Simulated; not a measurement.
# Mg2Mn4O8, PBE: a self-consistent calculation at fixed positions

Program: an electronic-structure code (development build), plane waves with its own PAW datasets. The cell is strained, with displaced atoms. It was generated, and needn't be a real material.

## Input

Lengths are in Å, energies in eV and positions fractional. Keys for the starting density, mixing and convergence are left out.

```yaml
crystal:
  lattice:
    - [-0.139104, 5.576709, 0.005737]
    - [5.574867, -0.139104, 0.093157]
    - [2.642373, 2.714152, -4.620998]
  atoms:
    - { symbol: Mg, position: [0.998037, 0.007332, 0.000851] }
    - { symbol: Mg, position: [0.747484, 0.247074, 0.505371] }
    - { symbol: Mn, position: [0.867754, 0.629404, 0.747431] }
    - { symbol: Mn, position: [0.373444, 0.621652, 0.252418] }
    - { symbol: Mn, position: [0.378446, 0.627785, 0.747763] }
    - { symbol: Mn, position: [0.376735, 0.118494, 0.248015] }
    - { symbol: O, position: [0.631814, 0.380361, 0.24786] }
    - { symbol: O, position: [0.130391, 0.380218, 0.739482] }
    - { symbol: O, position: [0.134143, 0.389254, 0.233884] }
    - { symbol: O, position: [0.125832, 0.880323, 0.74248] }
    - { symbol: O, position: [0.119972, 0.864285, 0.259152] }
    - { symbol: O, position: [0.624463, 0.386706, 0.743286] }
    - { symbol: O, position: [0.632318, 0.876134, 0.245424] }
    - { symbol: O, position: [0.628449, 0.877226, 0.73602] }
kpoints:
  mp_grid: { grid: [4, 4, 4], shift: [0.0, 0.0, 0.5] }
magnetization:
  spin_polarized: false
scf:
  occupations: { method: fermi_dirac }
  lower_state_search: "off"
hamiltonian:
  pseudopotentials: { kind: paw }
  xc: pbe
basis:
  ecutwfc: 420
```

## Result

- Free energy: -23982.3087 eV per cell, -1713.0221 eV per atom (its zero depends on the PAW datasets)
- Energy extrapolated to zero smearing: -23981.9648 eV per cell
- Valence electrons: 128
- k-points at the start of the run: 32
- Spin: not polarised

Electrons near each atom are the smooth valence density's integral over a sphere (radii in Å: Mg 1.40, Mn 1.40, O 0.95). The spheres may overlap, only waves up to 11 Å⁻¹ are summed, and the values aren't ionic charges.

| Atom | Electrons |
|---|---|
| Mg 1 | 10.85 |
| Mg 2 | 10.88 |
| Mn 3 | 15.04 |
| Mn 4 | 15.02 |
| Mn 5 | 15.09 |
| Mn 6 | 14.84 |
| O 7 | 5.69 |
| O 8 | 5.69 |
| O 9 | 5.69 |
| O 10 | 5.70 |
| O 11 | 5.71 |
| O 12 | 5.75 |
| O 13 | 5.72 |
| O 14 | 5.74 |

Long-wave Fourier components of the smooth valence density, as its integral over the cell times exp(-iG·r), in electrons:

| h k l | d, Å | Re | Im |
|---|---|---|---|
| 0 1 0 | 4.853 | -9.66 | 10.6 |
| 1 0 0 | 4.791 | -10.0 | -8.56 |
| 1 0 1 | 4.778 | -9.71 | 8.54 |
| 0 1 1 | 4.714 | -9.13 | -10.3 |
| 0 0 1 | 4.668 | -1.26 | 0.21 |
| 1 -1 0 | 4.040 | 0.82 | 0.51 |
| 1 1 1 | 3.843 | 0.98 | -0.28 |
| 1 -1 1 | 3.088 | 14.3 | 2.30 |
| 1 -1 -1 | 3.023 | 14.2 | -1.00 |
| 1 1 0 | 3.004 | 14.2 | 0.41 |
| 1 1 2 | 2.932 | 14.0 | 1.81 |
| 2 0 1 | 2.786 | 13.9 | 0.49 |
| 0 2 1 | 2.784 | 13.8 | -2.33 |
| 0 1 -1 | 2.756 | 20.0 | 19.0 |

This state isn't known to be the ground state.
